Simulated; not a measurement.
# Ir4As12, a composed functional: a self-consistent calculation at fixed positions

Program: an electronic-structure code (development build), plane waves with its own PAW datasets. The cell is a slab in vacuum. It was generated, and needn't be a real material.

## Input

Lengths are in Å, energies in eV and positions fractional. Keys for the starting density, mixing and convergence are left out.

```yaml
crystal:
  lattice:
    - [7.376752, 0.0, 0.0]
    - [-2.656787, 6.811543, 0.0]
    - [0.0, 0.0, 17.11704]
  atoms:
    - { symbol: Ir, position: [0.248617, 0.323747, 0.197133], spin: 1.0 }
    - { symbol: Ir, position: [0.953439, 0.54789, 0.022826], spin: 1.0 }
    - { symbol: Ir, position: [0.739496, 0.82317, 0.183696], spin: 1.0 }
    - { symbol: Ir, position: [0.469462, 0.028397, 0.017207], spin: 1.0 }
    - { symbol: As, position: [0.857094, 0.162158, 0.195135], spin: 0.0 }
    - { symbol: As, position: [0.719157, 0.299329, 0.290243], spin: 0.0 }
    - { symbol: As, position: [0.595324, 0.455107, 0.199791], spin: 0.0 }
    - { symbol: As, position: [0.713721, 0.277881, 0.100134], spin: 0.0 }
    - { symbol: As, position: [0.279026, 0.033161, 0.132921], spin: 0.0 }
    - { symbol: As, position: [0.45127, 0.86754, 0.235629], spin: 0.0 }
    - { symbol: As, position: [0.193734, 0.611259, 0.230016], spin: 0.0 }
    - { symbol: As, position: [0.02687, 0.74807, 0.145155], spin: 0.0 }
    - { symbol: As, position: [0.244905, 0.450528, 0.065206], spin: 0.0 }
    - { symbol: As, position: [0.537156, 0.751592, 0.075416], spin: 0.0 }
    - { symbol: As, position: [0.218392, 0.161059, 0.315758], spin: 0.0 }
    - { symbol: As, position: [0.903714, 0.865376, 0.316571], spin: 0.0 }
kpoints:
  mp_grid: { grid: [3, 3, 1], shift: [0.5, 0.0, 0.0] }
magnetization:
  spin_polarized: true
scf:
  occupations: { method: fermi_dirac, width: 0.0295 }
hamiltonian:
  pseudopotentials: { kind: paw }
  xc: { exchange: { rpbe: 0.2, rpw86: 0.8 }, correlation: lda }
basis:
  ecutwfc: 420
```

## Result

- Free energy: -107392.3786 eV per cell, -6712.0237 eV per atom (its zero depends on the PAW datasets)
- Energy extrapolated to zero smearing: -107392.3615 eV per cell
- Valence electrons: 248
- k-points at the start of the run: 5
- Spin: collinear, with every site's spin moment under 0.01 μB

Electrons near each atom are the smooth valence density's integral over a sphere (radii in Å: Ir 1.40, As 1.40). The spheres may overlap, only waves up to 11 Å⁻¹ are summed, and the values aren't ionic charges.

| Atom | Electrons |
|---|---|
| Ir 1 | 16.41 |
| Ir 2 | 15.77 |
| Ir 3 | 16.43 |
| Ir 4 | 15.85 |
| As 5 | 14.59 |
| As 6 | 14.12 |
| As 7 | 14.48 |
| As 8 | 14.38 |
| As 9 | 14.39 |
| As 10 | 14.41 |
| As 11 | 14.59 |
| As 12 | 14.49 |
| As 13 | 14.08 |
| As 14 | 14.28 |
| As 15 | 14.04 |
| As 16 | 13.89 |

Long-wave Fourier components of the smooth valence density, as its integral over the cell times exp(-iG·r), in electrons:

| h k l | d, Å | Re | Im |
|---|---|---|---|
| 0 0 1 | 17.117 | 99.9 | -178 |
| 0 0 2 | 8.559 | -56.3 | -87.8 |
| 1 0 0 | 6.872 | -5.89 | -2.24 |
| 0 1 0 | 6.811 | 3.28 | -2.21 |
| 1 0 1 | 6.378 | -13.9 | -3.84 |
| 1 0 -1 | 6.378 | -14.4 | -3.81 |
| 0 1 1 | 6.329 | -15.7 | 0.86 |
| 0 1 -1 | 6.329 | -7.19 | 13.7 |
| 1 -1 0 | 6.063 | -13.1 | -4.01 |
| 1 -1 1 | 5.715 | -28.9 | -6.07 |
| 1 -1 -1 | 5.715 | -30.4 | 8.66 |
| 0 0 3 | 5.706 | -15.6 | 7.94 |
| 1 0 2 | 5.359 | -10.2 | 9.39 |
| 1 0 -2 | 5.359 | -4.71 | -17.4 |

This state isn't known to be the ground state.
